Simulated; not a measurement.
# TlPbCl3, a composed functional: a self-consistent calculation at fixed positions

Program: an electronic-structure code (development build), plane waves with its own PAW datasets. The cell is a known structure type with other elements put in, at an estimated volume. It was generated, and needn't be a real material.

## Input

Lengths are in Å, energies in eV and positions fractional. Keys for the starting density, mixing and convergence are left out.

```yaml
crystal:
  lattice:
    - [5.423905, 0.0, 0.0]
    - [0.0, 5.423905, 0.0]
    - [0.0, 0.0, 5.423905]
  atoms:
    - { symbol: Tl, position: [0.0, 0.0, 0.0] }
    - { symbol: Pb, position: [0.5, 0.5, 0.5] }
    - { symbol: Cl, position: [0.5, 0.5, 0.0] }
    - { symbol: Cl, position: [0.0, 0.5, 0.5] }
    - { symbol: Cl, position: [0.5, 0.0, 0.5] }
kpoints:
  mp_grid: { grid: [4, 4, 4], shift: [0.0, 0.0, 0.0] }
magnetization:
  spin_polarized: false
scf:
  occupations: { method: fermi_dirac }
  lower_state_search: "off"
hamiltonian:
  pseudopotentials: { kind: paw }
  xc: { exchange: { rpbe: 0.59, b88: 0.41 }, correlation: pbe }
basis:
  ecutwfc: 420
```

## Result

- Free energy: -26658.6262 eV per cell, -5331.7252 eV per atom (its zero depends on the PAW datasets)
- Energy extrapolated to zero smearing: -26658.6260 eV per cell
- Valence electrons: 48
- k-points at the start of the run: 10
- Spin: not polarised

Electrons near each atom are the smooth valence density's integral over a sphere (radii in Å: Tl 1.40, Pb 1.40, Cl 1.28). The spheres may overlap, only waves up to 11 Å⁻¹ are summed, and the values aren't ionic charges.

| Atom | Electrons |
|---|---|
| Tl 1 | 11.05 |
| Pb 2 | 11.95 |
| Cl 3 | 6.25 |
| Cl 4 | 6.25 |
| Cl 5 | 6.25 |

Long-wave Fourier components of the smooth valence density, as its integral over the cell times exp(-iG·r), in electrons:

| h k l | d, Å | Re | Im |
|---|---|---|---|
| 0 0 1 | 5.424 | -6.61 | 0.00 |
| 0 1 0 | 5.424 | -6.61 | 0.00 |
| 1 0 0 | 5.424 | -6.61 | 0.00 |
| 0 1 1 | 3.835 | 13.0 | 0.00 |
| 0 1 -1 | 3.835 | 13.0 | 0.00 |
| 1 0 1 | 3.835 | 13.0 | 0.00 |
| 1 0 -1 | 3.835 | 13.0 | 0.00 |
| 1 1 0 | 3.835 | 13.0 | 0.00 |
| 1 -1 0 | 3.835 | 13.0 | 0.00 |
| 1 1 1 | 3.131 | 10.7 | 0.00 |
| 1 1 -1 | 3.131 | 10.7 | 0.00 |
| 1 -1 1 | 3.131 | 10.7 | 0.00 |
| 1 -1 -1 | 3.131 | 10.7 | 0.00 |
| 0 0 2 | 2.712 | 22.0 | 0.00 |

This state isn't known to be the ground state.
